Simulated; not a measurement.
# MnLaS2, r2SCAN +U: a self-consistent calculation at fixed positions

Program: an electronic-structure code (development build), plane waves with its own PAW datasets. The cell is a known structure type with other elements put in, at an estimated volume. It was generated, and needn't be a real material.

## Input

Lengths are in Å, energies in eV and positions fractional. Keys for the starting density, mixing and convergence are left out.

```yaml
crystal:
  lattice:
    - [0.0, -1.89644165, 3.13661539]
    - [0.9424836, -3.5421181, 0.0]
    - [7.12737387, 0.0, 0.0]
  atoms:
    - { symbol: Mn, position: [0.0, 0.0, 0.0] }
    - { symbol: La, position: [0.5, 0.0, 0.5] }
    - { symbol: S, position: [0.264, 0.472, 0.792] }
    - { symbol: S, position: [0.736, 0.528, 0.208] }
kpoints:
  mp_grid: { grid: [6, 6, 3], shift: [0.0, 0.5, 0.0] }
magnetization:
  spin_polarized: false
scf:
  occupations: { method: fermi_dirac }
  lower_state_search: "off"
hamiltonian:
  pseudopotentials: { kind: paw }
  xc: r2scan
  hubbard:
    projectors: all-electron-ortho-atomic
    sites: [{ species: Mn, l: d, u_eff: 1.24 }]
basis:
  ecutwfc: 500
```

## Result

- Free energy: -11983.0805 eV per cell, -2995.7701 eV per atom (its zero depends on the PAW datasets)
- Energy extrapolated to zero smearing: -11983.0254 eV per cell
- Valence electrons: 38
- k-points at the start of the run: 33
- Spin: not polarised

Electrons near each atom are the smooth valence density's integral over a sphere (radii in Å: Mn 1.40, La 1.40, S 1.32). The spheres may overlap, only waves up to 11 Å⁻¹ are summed, and the values aren't ionic charges.

| Atom | Electrons |
|---|---|
| Mn 1 | 14.21 |
| La 2 | 8.27 |
| S 3 | 5.47 |
| S 4 | 5.47 |

Eigenvalues of the Hubbard occupation matrices (for one spin):

- Mn 1 3d: 0.16 0.16 0.87 0.87 0.88

Long-wave Fourier components of the smooth valence density, as its integral over the cell times exp(-iG·r), in electrons:

| h k l | d, Å | Re | Im |
|---|---|---|---|
| 0 0 1 | 6.806 | 7.82 | 0.00 |
| 0 0 2 | 3.403 | 10.4 | 0.00 |
| 1 0 0 | 3.137 | 5.89 | 0.00 |
| 0 1 1 | 3.137 | 5.90 | 0.00 |
| 1 1 0 | 3.137 | 5.89 | 0.00 |
| 1 0 -1 | 3.031 | 9.18 | 0.00 |
| 0 1 0 | 3.031 | 9.18 | 0.00 |
| 1 1 1 | 3.031 | 9.18 | 0.00 |
| 1 0 1 | 2.696 | 17.0 | 0.00 |
| 0 1 2 | 2.696 | 17.0 | 0.00 |
| 1 1 -1 | 2.696 | 17.0 | 0.00 |
| 0 1 -1 | 2.506 | 5.01 | 0.00 |
| 1 0 -2 | 2.506 | 5.00 | 0.00 |
| 1 1 2 | 2.506 | 5.00 | 0.00 |

This state isn't known to be the ground state.
